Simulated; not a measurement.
# Se2Zn2, PBE: a self-consistent calculation at fixed positions

Program: an electronic-structure code (development build), plane waves with its own PAW datasets. The cell is strained, with displaced atoms. It was generated, and needn't be a real material.

## Input

Lengths are in Å, energies in eV and positions fractional. Keys for the starting density, mixing and convergence are left out.

```yaml
crystal:
  lattice:
    - [-2.748204, 0.009423, 2.748655]
    - [2.7881, -0.020102, 2.788551]
    - [-0.029525, 5.609684, -0.01068]
  atoms:
    - { symbol: Se, position: [0.02147, 0.033666, 0.02791] }
    - { symbol: Se, position: [0.439008, 0.474437, 0.492449] }
    - { symbol: Zn, position: [0.975687, 0.450165, 0.243178] }
    - { symbol: Zn, position: [0.537055, 0.028891, 0.733319] }
kpoints:
  mp_grid: { grid: [5, 5, 3], shift: [0.5, 0.5, 0.0] }
magnetization:
  spin_polarized: false
scf:
  occupations: { method: fermi_dirac }
  lower_state_search: "off"
hamiltonian:
  pseudopotentials: { kind: paw }
  xc: pbe
basis:
  ecutwfc: 420
```

## Result

- Free energy: -17577.7209 eV per cell, -4394.4302 eV per atom (its zero depends on the PAW datasets)
- Energy extrapolated to zero smearing: -17577.7209 eV per cell
- Valence electrons: 56
- k-points at the start of the run: 38
- Spin: not polarised

Electrons near each atom are the smooth valence density's integral over a sphere (radii in Å: Se 1.40, Zn 1.40). The spheres may overlap, only waves up to 11 Å⁻¹ are summed, and the values aren't ionic charges.

| Atom | Electrons |
|---|---|
| Se 1 | 15.42 |
| Se 2 | 15.28 |
| Zn 3 | 11.85 |
| Zn 4 | 11.35 |

Long-wave Fourier components of the smooth valence density, as its integral over the cell times exp(-iG·r), in electrons:

| h k l | d, Å | Re | Im |
|---|---|---|---|
| 0 0 1 | 5.609 | -0.83 | -3.19 |
| 0 1 0 | 3.943 | 0.20 | -9.35 |
| 1 0 0 | 3.887 | 0.94 | -2.76 |
| 0 1 -1 | 3.241 | 22.7 | -15.9 |
| 0 1 1 | 3.211 | 19.3 | 14.9 |
| 1 0 1 | 3.202 | 21.8 | -15.9 |
| 1 0 -1 | 3.188 | 24.0 | 21.0 |
| 0 0 2 | 2.805 | 4.18 | -4.98 |
| 1 1 0 | 2.768 | 4.01 | 1.46 |
| 1 -1 0 | 2.768 | 4.40 | 4.79 |
| 1 -1 1 | 2.493 | 1.63 | -3.49 |
| 1 1 -1 | 2.486 | 7.84 | -6.47 |
| 1 1 1 | 2.479 | -5.60 | -10.6 |
| 1 -1 -1 | 2.472 | -0.55 | 0.83 |

This state isn't known to be the ground state.
